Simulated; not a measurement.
# Ca8Cd4As7, r2SCAN: a self-consistent calculation at fixed positions

Program: an electronic-structure code (development build), plane waves with its own PAW datasets. The cell is a crystal's, with a point defect. It was generated, and needn't be a real material.

## Input

Lengths are in Å, energies in eV and positions fractional. Keys for the starting density, mixing and convergence are left out.

```yaml
crystal:
  lattice:
    - [8.547728, 0.132184, -0.025335]
    - [2.010558, -8.149768, -0.093728]
    - [0.02096, -0.075626, -7.470422]
  atoms:
    - { symbol: Ca, position: [0.138874, 0.399426, 0.451698] }
    - { symbol: Ca, position: [0.65032, 0.389936, 0.424014] }
    - { symbol: Ca, position: [0.351184, 0.594157, 0.983074] }
    - { symbol: Ca, position: [0.868941, 0.604812, 0.942911] }
    - { symbol: Ca, position: [0.228833, 0.088625, 0.755028] }
    - { symbol: Ca, position: [0.711446, 0.05412, 0.791591] }
    - { symbol: Ca, position: [0.249378, 0.935104, 0.250967] }
    - { symbol: Ca, position: [0.768165, 0.949702, 0.283086] }
    - { symbol: Cd, position: [0.043991, 0.826195, 0.609813] }
    - { symbol: Cd, position: [0.532465, 0.807889, 0.615014] }
    - { symbol: Cd, position: [0.460282, 0.183361, 0.075679] }
    - { symbol: Cd, position: [0.938884, 0.228174, 0.103143] }
    - { symbol: As, position: [0.056058, 0.869401, 0.016666] }
    - { symbol: As, position: [0.508378, 0.893507, 0.966887] }
    - { symbol: As, position: [0.465424, 0.117775, 0.478471] }
    - { symbol: As, position: [0.970214, 0.122737, 0.479379] }
    - { symbol: As, position: [0.638241, 0.364507, 0.003278] }
    - { symbol: As, position: [0.34572, 0.644278, 0.466506] }
    - { symbol: As, position: [0.841487, 0.644605, 0.523822] }
kpoints:
  mp_grid: { grid: [2, 3, 3], shift: [0.0, 0.5, 0.5] }
magnetization:
  spin_polarized: false
scf:
  occupations: { method: fermi_dirac }
  lower_state_search: "off"
hamiltonian:
  pseudopotentials: { kind: paw }
  xc: r2scan
basis:
  ecutwfc: 500
```

## Result

- Free energy: -81715.2285 eV per cell, -4300.8015 eV per atom (its zero depends on the PAW datasets)
- Energy extrapolated to zero smearing: -81715.2090 eV per cell
- Valence electrons: 265
- k-points at the start of the run: 10
- Spin: not polarised

Electrons near each atom are the smooth valence density's integral over a sphere (radii in Å: Ca 1.40, Cd 1.40, As 1.40). The spheres may overlap, only waves up to 11 Å⁻¹ are summed, and the values aren't ionic charges.

| Atom | Electrons |
|---|---|
| Ca 1 | 8.35 |
| Ca 2 | 8.35 |
| Ca 3 | 8.36 |
| Ca 4 | 8.31 |
| Ca 5 | 8.42 |
| Ca 6 | 8.46 |
| Ca 7 | 8.56 |
| Ca 8 | 8.42 |
| Cd 9 | 18.79 |
| Cd 10 | 18.82 |
| Cd 11 | 18.93 |
| Cd 12 | 18.75 |
| As 13 | 14.15 |
| As 14 | 14.25 |
| As 15 | 14.15 |
| As 16 | 14.20 |
| As 17 | 14.24 |
| As 18 | 14.12 |
| As 19 | 14.12 |

Long-wave Fourier components of the smooth valence density, as the integral over the cell of the density times exp(-iG·r), in electrons:

| h k l | d, Å | Re | Im |
|---|---|---|---|
| 1 0 0 | 8.331 | -10.0 | 7.01 |
| 0 1 0 | 8.179 | 44.4 | 7.90 |
| 0 0 1 | 7.469 | -9.20 | -1.87 |
| 1 1 0 | 6.627 | 13.5 | -4.09 |
| 0 1 1 | 5.574 | -30.4 | -25.6 |
| 1 0 1 | 5.563 | -14.2 | 4.47 |
| 1 0 -1 | 5.559 | -10.3 | 11.6 |
| 0 1 -1 | 5.459 | 39.0 | -35.5 |
| 1 -1 0 | 5.274 | -13.2 | -16.1 |
| 1 1 1 | 5.001 | 11.7 | -12.0 |
| 1 1 -1 | 4.914 | 9.78 | 16.1 |
| 1 -1 -1 | 4.335 | -16.3 | -20.7 |
| 1 -1 1 | 4.282 | -10.5 | -12.9 |
| 2 0 0 | 4.165 | 53.5 | 11.5 |

This state isn't known to be the ground state.
